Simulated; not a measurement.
# SnSe4Cu2HgAs2Hf2Na2, r2SCAN: a self-consistent calculation at fixed positions

Program: an electronic-structure code (development build), plane waves with its own PAW datasets. The cell is a stack of two films. It was generated, and needn't be a real material.

## Input

Lengths are in Å, energies in eV and positions fractional. Keys for the starting density, mixing and convergence are left out.

```yaml
crystal:
  lattice:
    - [6.026516, 0.012519, 0.037545]
    - [2.998262, -7.226244, 0.035315]
    - [0.052354, -0.019256, 8.489003]
  atoms:
    - { symbol: Sn, position: [0.07479, 0.75381, 0.138378] }
    - { symbol: Se, position: [0.023139, 0.402216, 0.120759] }
    - { symbol: Se, position: [0.05543, 0.264946, 0.498599] }
    - { symbol: Se, position: [0.392202, 0.618786, 0.355759] }
    - { symbol: Se, position: [0.675787, 0.05582, 0.220813] }
    - { symbol: Cu, position: [0.396087, 0.149952, 0.021086] }
    - { symbol: Cu, position: [0.818416, 0.322655, 0.285837] }
    - { symbol: Hg, position: [0.473724, 0.942387, 0.444025] }
    - { symbol: As, position: [0.318078, 0.004438, 0.649714] }
    - { symbol: As, position: [0.591927, 0.469505, 0.875219] }
    - { symbol: Hf, position: [0.188172, 0.734126, 0.794665] }
    - { symbol: Hf, position: [0.724366, 0.684167, 0.732514] }
    - { symbol: Na, position: [0.184936, 0.313724, 0.812595] }
    - { symbol: Na, position: [0.803714, 0.123052, 0.713657] }
kpoints:
  mp_grid: { grid: [3, 3, 2], shift: [0.0, 0.0, 0.0] }
magnetization:
  spin_polarized: false
scf:
  occupations: { method: cold, width: 0.1128 }
  lower_state_search: "off"
hamiltonian:
  pseudopotentials: { kind: paw }
  xc: r2scan
basis:
  ecutwfc: 500
```

## Result

- Free energy: -99207.9467 eV per cell, -7086.2819 eV per atom (its zero depends on the PAW datasets)
- Energy extrapolated to zero smearing: -99207.9423 eV per cell
- Valence electrons: 236
- k-points at the start of the run: 10
- Spin: not polarised

Electrons near each atom are the smooth valence density's integral over a sphere (radii in Å: Sn 1.40, Se 1.40, Cu 1.40, Hg 1.40, As 1.40, Hf 1.40, Na 1.40). The spheres may overlap, only waves up to 11 Å⁻¹ are summed, and the values aren't ionic charges.

| Atom | Electrons |
|---|---|
| Sn 1 | 12.14 |
| Se 2 | 15.23 |
| Se 3 | 15.16 |
| Se 4 | 14.94 |
| Se 5 | 15.12 |
| Cu 6 | 18.35 |
| Cu 7 | 18.79 |
| Hg 8 | 19.21 |
| As 9 | 15.38 |
| As 10 | 14.24 |
| Hf 11 | 23.88 |
| Hf 12 | 23.90 |
| Na 13 | 8.53 |
| Na 14 | 8.29 |

Long-wave Fourier components of the smooth valence density, as its integral over the cell times exp(-iG·r), in electrons:

| h k l | d, Å | Re | Im |
|---|---|---|---|
| 0 0 1 | 8.488 | 1.21 | 11.4 |
| 0 1 0 | 7.232 | 0.27 | -1.11 |
| 1 0 0 | 5.571 | -9.11 | -9.22 |
| 1 1 0 | 5.554 | -14.5 | -28.0 |
| 0 1 1 | 5.518 | -57.3 | -9.94 |
| 0 1 -1 | 5.493 | 16.8 | -2.96 |
| 1 0 1 | 4.678 | 22.0 | -7.99 |
| 1 1 1 | 4.676 | 12.2 | 34.3 |
| 1 0 -1 | 4.637 | -7.03 | -0.18 |
| 1 1 -1 | 4.620 | -10.9 | 42.8 |
| 0 0 2 | 4.244 | -43.8 | 7.18 |
| 1 -1 0 | 3.772 | -41.0 | 2.02 |
| 1 2 0 | 3.757 | -50.2 | 45.3 |
| 0 1 2 | 3.668 | 8.56 | -58.0 |

This state isn't known to be the ground state.
